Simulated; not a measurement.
# Sr2B4Rh4, PBE: a self-consistent calculation at fixed positions

Program: an electronic-structure code (development build), plane waves with its own PAW datasets. The cell is a known structure type with other elements put in, then strained and with its atoms displaced. It was generated, and needn't be a real material.

## Input

Lengths are in Å, energies in eV and positions fractional. Keys for the starting density, mixing and convergence are left out.

```yaml
crystal:
  lattice:
    - [-0.085755, 4.694419, 2.927869]
    - [0.105309, -4.709591, 2.951543]
    - [5.146329, -0.101345, -2.922311]
  atoms:
    - { symbol: Sr, position: [0.99578, 0.004374, 0.955921] }
    - { symbol: Sr, position: [0.786748, 0.241043, 0.541069] }
    - { symbol: B, position: [0.290172, 0.683977, 0.012796] }
    - { symbol: B, position: [0.680096, 0.330001, 0.997005] }
    - { symbol: B, position: [0.443184, 0.567809, 0.507946] }
    - { symbol: B, position: [0.033518, 0.924157, 0.488959] }
    - { symbol: Rh, position: [0.402722, 0.389137, 0.779784] }
    - { symbol: Rh, position: [0.620629, 0.660459, 0.260484] }
    - { symbol: Rh, position: [0.390986, 0.871064, 0.775672] }
    - { symbol: Rh, position: [0.137483, 0.6305, 0.254062] }
kpoints:
  mp_grid: { grid: [4, 4, 4], shift: [0.0, 0.0, 0.0] }
magnetization:
  spin_polarized: false
scf:
  occupations: { method: fermi_dirac, width: 0.0975 }
  lower_state_search: "off"
hamiltonian:
  pseudopotentials: { kind: paw }
  xc: pbe
basis:
  ecutwfc: 420
```

## Result

- Free energy: -33326.5920 eV per cell, -3332.6592 eV per atom (its zero depends on the PAW datasets)
- Energy extrapolated to zero smearing: -33326.5496 eV per cell
- Valence electrons: 100
- k-points at the start of the run: 36
- Spin: not polarised

Electrons near each atom are the smooth valence density's integral over a sphere (radii in Å: Sr 1.40, B 1.15, Rh 1.40). The spheres may overlap, only waves up to 11 Å⁻¹ are summed, and the values aren't ionic charges.

| Atom | Electrons |
|---|---|
| Sr 1 | 8.23 |
| Sr 2 | 8.23 |
| B 3 | 3.41 |
| B 4 | 3.18 |
| B 5 | 3.05 |
| B 6 | 3.03 |
| Rh 7 | 16.87 |
| Rh 8 | 17.00 |
| Rh 9 | 16.71 |
| Rh 10 | 16.86 |

Long-wave Fourier components of the smooth valence density, as its integral over the cell times exp(-iG·r), in electrons:

| h k l | d, Å | Re | Im |
|---|---|---|---|
| 0 0 1 | 5.153 | 3.65 | 3.32 |
| 1 -1 0 | 4.699 | 0.14 | 6.71 |
| 0 1 0 | 4.545 | -12.5 | 17.8 |
| 1 0 -1 | 4.508 | -13.2 | 10.0 |
| 1 0 0 | 4.451 | -15.8 | -12.0 |
| 0 1 -1 | 4.447 | -17.7 | -13.8 |
| 1 -1 -1 | 3.546 | 2.70 | -2.48 |
| 1 -1 1 | 3.403 | 7.62 | -1.17 |
| 1 1 -1 | 2.940 | -0.18 | -3.77 |
| 0 1 1 | 2.868 | 19.7 | 15.1 |
| 1 0 -2 | 2.848 | 14.4 | 19.6 |
| 1 0 1 | 2.805 | 9.87 | -19.5 |
| 0 1 -2 | 2.795 | 18.8 | -20.1 |
| 1 -2 0 | 2.702 | -3.78 | 7.11 |

This state isn't known to be the ground state.
